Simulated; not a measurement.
# KO8AuSe2, PBE: a self-consistent calculation at fixed positions

Program: an electronic-structure code (development build), plane waves with its own PAW datasets. The cell is a slab in vacuum. It was generated, and needn't be a real material.

## Input

Lengths are in Å, energies in eV and positions fractional. Keys for the starting density, mixing and convergence are left out.

```yaml
crystal:
  lattice:
    - [5.001902, 0.0, 0.0]
    - [-2.406321, 5.226444, 0.0]
    - [0.0, 0.0, 17.337175]
  atoms:
    - { symbol: K, position: [0.520703, 0.468746, 0.035728] }
    - { symbol: O, position: [0.870625, 0.184473, 0.250307] }
    - { symbol: O, position: [0.472884, 0.391699, 0.195273] }
    - { symbol: Au, position: [0.178621, 0.791225, 0.220579] }
    - { symbol: O, position: [0.476942, 0.887123, 0.139223] }
    - { symbol: O, position: [0.379739, 0.690103, 0.304708] }
    - { symbol: O, position: [0.88027, 0.700292, 0.300018] }
    - { symbol: O, position: [0.962848, 0.885935, 0.142808] }
    - { symbol: Se, position: [0.830962, 0.091375, 0.159843] }
    - { symbol: Se, position: [0.512335, 0.499314, 0.282278] }
    - { symbol: O, position: [0.931091, 0.2812, 0.095732] }
    - { symbol: O, position: [0.424018, 0.294533, 0.351771] }
kpoints:
  mp_grid: { grid: [4, 4, 1], shift: [0.5, 0.5, 0.0] }
magnetization:
  spin_polarized: false
scf:
  occupations: { method: fermi_dirac }
  lower_state_search: "off"
hamiltonian:
  pseudopotentials: { kind: paw }
  xc: pbe
basis:
  ecutwfc: 420
```

## Result

- Free energy: -30149.8706 eV per cell, -2512.4892 eV per atom (its zero depends on the PAW datasets)
- Energy extrapolated to zero smearing: -30149.8702 eV per cell
- Valence electrons: 108
- k-points at the start of the run: 8
- Spin: not polarised

Electrons near each atom are the smooth valence density's integral over a sphere (radii in Å: K 1.40, O 0.95, Au 1.40, Se 1.40). The spheres may overlap, only waves up to 11 Å⁻¹ are summed, and the values aren't ionic charges.

| Atom | Electrons |
|---|---|
| K 1 | 7.78 |
| O 2 | 5.70 |
| O 3 | 5.82 |
| Au 4 | 18.36 |
| O 5 | 5.82 |
| O 6 | 5.94 |
| O 7 | 5.74 |
| O 8 | 5.95 |
| Se 9 | 19.04 |
| Se 10 | 18.66 |
| O 11 | 6.03 |
| O 12 | 5.73 |

Long-wave Fourier components of the smooth valence density, as the integral over the cell of the density times exp(-iG·r), in electrons:

| h k l | d, Å | Re | Im |
|---|---|---|---|
| 0 0 1 | 17.337 | 24.0 | -89.4 |
| 0 0 2 | 8.669 | -50.7 | -25.5 |
| 0 0 3 | 5.779 | -10.2 | 20.4 |
| 0 1 0 | 5.226 | -5.06 | 4.57 |
| 0 1 1 | 5.004 | 15.6 | -1.69 |
| 0 1 -1 | 5.004 | -0.15 | -5.57 |
| 1 0 0 | 4.543 | -8.14 | 2.83 |
| 1 -1 0 | 4.480 | 10.4 | 3.18 |
| 0 1 2 | 4.476 | -2.77 | -34.7 |
| 0 1 -2 | 4.476 | 3.10 | 7.31 |
| 1 0 1 | 4.395 | 5.85 | 12.1 |
| 1 0 -1 | 4.395 | 5.51 | 2.87 |
| 1 -1 1 | 4.337 | -0.35 | 2.27 |
| 1 -1 -1 | 4.337 | -4.07 | 14.3 |

This state isn't known to be the ground state.
